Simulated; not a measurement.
# Se8Re4, PBEsol: a self-consistent calculation at fixed positions

Program: an electronic-structure code (development build), plane waves with its own PAW datasets. The cell matches entry 1539953 of the Crystallography Open Database, at 1.046 times its volume per atom.

## Input

Lengths are in Å, energies in eV and positions fractional. Keys for the starting density, mixing and convergence are left out.

```yaml
crystal:
  lattice:
    - [6.817111, 0.0, 0.0]
    - [-3.242757, 5.864573, 0.0]
    - [-0.216897, -2.126541, 6.486142]
  atoms:
    - { symbol: Se, position: [0.36, 0.4875, 0.2228] }
    - { symbol: Se, position: [0.64, 0.5125, 0.7772] }
    - { symbol: Re, position: [0.302, 0.3038, 0.4937] }
    - { symbol: Re, position: [0.698, 0.6962, 0.5063] }
    - { symbol: Se, position: [0.362, 0.983, 0.222] }
    - { symbol: Se, position: [0.638, 0.017, 0.778] }
    - { symbol: Se, position: [0.1221, 0.9893, 0.7089] }
    - { symbol: Se, position: [0.8779, 0.0107, 0.2911] }
    - { symbol: Se, position: [0.1221, 0.4893, 0.7089] }
    - { symbol: Se, position: [0.8779, 0.5107, 0.2911] }
    - { symbol: Re, position: [0.3027, 0.7474, 0.4943] }
    - { symbol: Re, position: [0.6973, 0.2526, 0.5057] }
kpoints:
  mp_grid: { grid: [3, 3, 3], shift: [0.5, 0.0, 0.0] }
magnetization:
  spin_polarized: false
scf:
  occupations: { method: fermi_dirac }
  lower_state_search: "off"
hamiltonian:
  pseudopotentials: { kind: paw }
  xc: pbesol
basis:
  ecutwfc: 420
```

## Result

- Free energy: -86346.4322 eV per cell, -7195.5360 eV per atom (its zero depends on the PAW datasets)
- Energy extrapolated to zero smearing: -86346.4255 eV per cell
- Valence electrons: 188
- k-points at the start of the run: 14
- Spin: not polarised

Electrons near each atom are the smooth valence density's integral over a sphere (radii in Å: Se 1.40, Re 1.40). The spheres may overlap, only waves up to 11 Å⁻¹ are summed, and the values aren't ionic charges.

| Atom | Electrons |
|---|---|
| Se 1 | 15.32 |
| Se 2 | 15.32 |
| Re 3 | 13.83 |
| Re 4 | 13.83 |
| Se 5 | 15.03 |
| Se 6 | 15.03 |
| Se 7 | 15.00 |
| Se 8 | 15.00 |
| Se 9 | 15.23 |
| Se 10 | 15.23 |
| Re 11 | 13.78 |
| Re 12 | 13.78 |

Long-wave Fourier components of the smooth valence density, as its integral over the cell times exp(-iG·r), in electrons:

| h k l | d, Å | Re | Im |
|---|---|---|---|
| 0 0 1 | 6.486 | -56.7 | 0.00 |
| 1 0 0 | 5.863 | -11.8 | 0.00 |
| 1 -1 0 | 5.763 | 0.74 | 0.00 |
| 0 1 0 | 5.573 | -8.63 | 0.00 |
| 0 1 -1 | 5.081 | 7.75 | 0.00 |
| 1 0 -1 | 4.814 | 5.19 | 0.00 |
| 1 -1 1 | 4.645 | -0.52 | 0.00 |
| 1 -1 -1 | 4.036 | -2.50 | 0.00 |
| 1 0 1 | 3.998 | -6.86 | 0.00 |
| 0 1 1 | 3.696 | 7.69 | 0.00 |
| 2 -1 0 | 3.406 | 7.11 | 0.00 |
| 1 1 -1 | 3.346 | -3.14 | 0.00 |
| 1 1 0 | 3.288 | 3.38 | 0.00 |
| 0 1 -2 | 3.283 | -6.44 | 0.00 |

This state isn't known to be the ground state.
